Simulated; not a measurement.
# MoTa3O12K4, PBE: a self-consistent calculation at fixed positions

Program: an electronic-structure code (development build), plane waves with its own PAW datasets. The cell is a crystal's, with a point defect. It was generated, and needn't be a real material.

## Input

Lengths are in Å, energies in eV and positions fractional. Keys for the starting density, mixing and convergence are left out.

```yaml
crystal:
  lattice:
    - [3.96281147, 3.96281147, 0.0]
    - [-3.96281147, 3.96281147, 0.0]
    - [0.0, 0.0, 7.92562294]
  atoms:
    - { symbol: Mo, position: [0.0, 0.0, 0.0], spin: -0.3 }
    - { symbol: Ta, position: [0.0, 0.0, 0.5] }
    - { symbol: Ta, position: [0.5, 0.5, 0.0] }
    - { symbol: Ta, position: [0.5, 0.5, 0.5] }
    - { symbol: O, position: [0.25, 0.75, 0.0] }
    - { symbol: O, position: [0.25, 0.75, 0.5] }
    - { symbol: O, position: [0.75, 0.25, 0.0] }
    - { symbol: O, position: [0.75, 0.25, 0.5] }
    - { symbol: O, position: [0.25, 0.25, 0.0] }
    - { symbol: O, position: [0.25, 0.25, 0.5] }
    - { symbol: O, position: [0.75, 0.75, 0.0] }
    - { symbol: O, position: [0.75, 0.75, 0.5] }
    - { symbol: O, position: [0.0, 0.0, 0.25] }
    - { symbol: O, position: [0.0, 0.0, 0.75] }
    - { symbol: O, position: [0.5, 0.5, 0.25] }
    - { symbol: O, position: [0.5, 0.5, 0.75] }
    - { symbol: K, position: [0.5, 0.0, 0.25] }
    - { symbol: K, position: [0.5, 0.0, 0.75] }
    - { symbol: K, position: [0.0, 0.5, 0.25] }
    - { symbol: K, position: [0.0, 0.5, 0.75] }
kpoints:
  mp_grid: { grid: [3, 3, 3], shift: [0.5, 0.5, 0.5] }
magnetization:
  spin_polarized: true
scf:
  occupations: { method: fermi_dirac, width: 0.0141 }
hamiltonian:
  pseudopotentials: { kind: paw }
  xc: pbe
basis:
  ecutwfc: 420
```

## Result

- Free energy: -47732.8167 eV per cell, -2386.6408 eV per atom (its zero depends on the PAW datasets)
- Valence electrons: 161
- Spin: collinear
- Total spin moment of the cell: about -0.8 μB

Electrons near each atom are the smooth valence density's integral over a sphere (radii in Å: Mo 1.40, Ta 1.40, O 0.95, K 1.40). The spheres may overlap, only waves up to 11 Å⁻¹ are summed, and the values aren't ionic charges. The spin moments are the program's own, from other spheres that don't overlap.

| Atom | Electrons | Spin moment, μB |
|---|---|---|
| Mo 1 | 13.23 | -0.34 |
| Ta 2 | 11.94 | -0.02 |
| Ta 3 | 11.95 | -0.04 |
| Ta 4 | 11.94 | -0.01 |
| O 5 | 5.76 | -0.01 |
| O 6 | 5.80 | 0.00 |
| O 7 | 5.76 | -0.01 |
| O 8 | 5.80 | 0.00 |
| O 9 | 5.76 | -0.01 |
| O 10 | 5.80 | 0.00 |
| O 11 | 5.76 | -0.01 |
| O 12 | 5.80 | 0.00 |
| O 13 | 5.76 | 0.00 |
| O 14 | 5.76 | 0.00 |
| O 15 | 5.80 | 0.00 |
| O 16 | 5.80 | 0.00 |
| K 17 | 7.95 | 0.00 |
| K 18 | 7.95 | 0.00 |
| K 19 | 7.95 | 0.00 |
| K 20 | 7.95 | 0.00 |

Long-wave Fourier components of the smooth valence density, as its integral over the cell times exp(-iG·r), in electrons:

| h k l | d, Å | Re | Im |
|---|---|---|---|
| 0 0 1 | 7.926 | 1.04 | 0.00 |
| 1 0 0 | 5.604 | 1.07 | 0.00 |
| 0 1 0 | 5.604 | 1.07 | 0.00 |
| 1 0 1 | 4.576 | 1.11 | 0.00 |
| 1 0 -1 | 4.576 | 1.11 | 0.00 |
| 0 1 1 | 4.576 | 1.11 | 0.00 |
| 0 1 -1 | 4.576 | 1.11 | 0.00 |
| 1 -1 0 | 3.963 | 29.9 | 0.00 |
| 0 0 2 | 3.963 | 29.9 | 0.00 |
| 1 1 0 | 3.963 | 29.9 | 0.00 |
| 1 -1 1 | 3.544 | 1.12 | 0.00 |
| 1 -1 -1 | 3.544 | 1.12 | 0.00 |
| 1 1 1 | 3.544 | 1.12 | 0.00 |
| 1 1 -1 | 3.544 | 1.12 | 0.00 |

This state isn't known to be the ground state.
